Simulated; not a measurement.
# Se5Zr2, PBE with spin-orbit coupling: a self-consistent calculation at fixed positions

Program: an electronic-structure code (development build), plane waves with its own PAW datasets. The cell is a crystal's, with a point defect. It was generated, and needn't be a real material.

## Input

Lengths are in Å, energies in eV and positions fractional. Keys for the starting density, mixing and convergence are left out.

```yaml
crystal:
  lattice:
    - [5.426954, 0.140555, 0.006824]
    - [0.09738, 3.745947, 0.059993]
    - [-1.221259, 0.117912, 9.675141]
  atoms:
    - { symbol: Se, position: [0.750217, 0.25323, 0.547816] }
    - { symbol: Se, position: [0.238058, 0.768152, 0.445581] }
    - { symbol: Zr, position: [0.280705, 0.24099, 0.655603] }
    - { symbol: Zr, position: [0.712658, 0.759962, 0.333608] }
    - { symbol: Se, position: [0.449625, 0.240503, 0.173726] }
    - { symbol: Se, position: [0.538208, 0.744828, 0.827719] }
    - { symbol: Se, position: [0.877258, 0.236917, 0.172658] }
kpoints:
  mp_grid: { grid: [4, 5, 2], shift: [0.0, 0.5, 0.5] }
magnetization:
  noncollinear: true
  spin_orbit: true
scf:
  occupations: { method: fermi_dirac }
hamiltonian:
  pseudopotentials: { kind: paw_fr }
  xc: pbe
total_charge: 1
basis:
  ecutwfc: 420
```

## Result

- Free energy: -35729.7946 eV per cell, -5104.2564 eV per atom (its zero depends on the PAW datasets)
- Energy extrapolated to zero smearing: -35729.7284 eV per cell
- Valence electrons: 103
- k-points at the start of the run: 20
- Spin: spinor wavefunctions, with every site's spin moment under 0.01 μB

Electrons near each atom are the smooth valence density's integral over a sphere (radii in Å: Se 1.40, Zr 1.40). The spheres may overlap, only waves up to 11 Å⁻¹ are summed, and the values aren't ionic charges.

| Atom | Electrons |
|---|---|
| Se 1 | 14.99 |
| Se 2 | 14.99 |
| Zr 3 | 9.71 |
| Zr 4 | 9.96 |
| Se 5 | 15.02 |
| Se 6 | 14.79 |
| Se 7 | 15.06 |

Long-wave Fourier components of the smooth valence density, as its integral over the cell times exp(-iG·r), in electrons:

| h k l | d, Å | Re | Im |
|---|---|---|---|
| 0 0 1 | 9.673 | -19.3 | -14.6 |
| 1 0 0 | 5.379 | -19.7 | 8.79 |
| 1 0 -1 | 4.973 | -14.3 | 13.2 |
| 0 0 2 | 4.837 | -8.71 | -10.4 |
| 1 0 1 | 4.470 | 0.62 | -4.54 |
| 1 0 -2 | 3.844 | 7.42 | 2.54 |
| 0 1 0 | 3.741 | 3.40 | -12.0 |
| 0 1 1 | 3.526 | -13.3 | -7.14 |
| 0 1 -1 | 3.453 | 11.5 | -2.31 |
| 1 0 2 | 3.392 | 14.0 | -11.2 |
| 0 0 3 | 3.224 | -34.1 | 2.25 |
| 1 1 0 | 3.154 | 12.4 | -8.74 |
| 1 1 -1 | 3.041 | -24.2 | 2.96 |
| 0 1 2 | 3.005 | -50.4 | 4.17 |

This state isn't known to be the ground state.
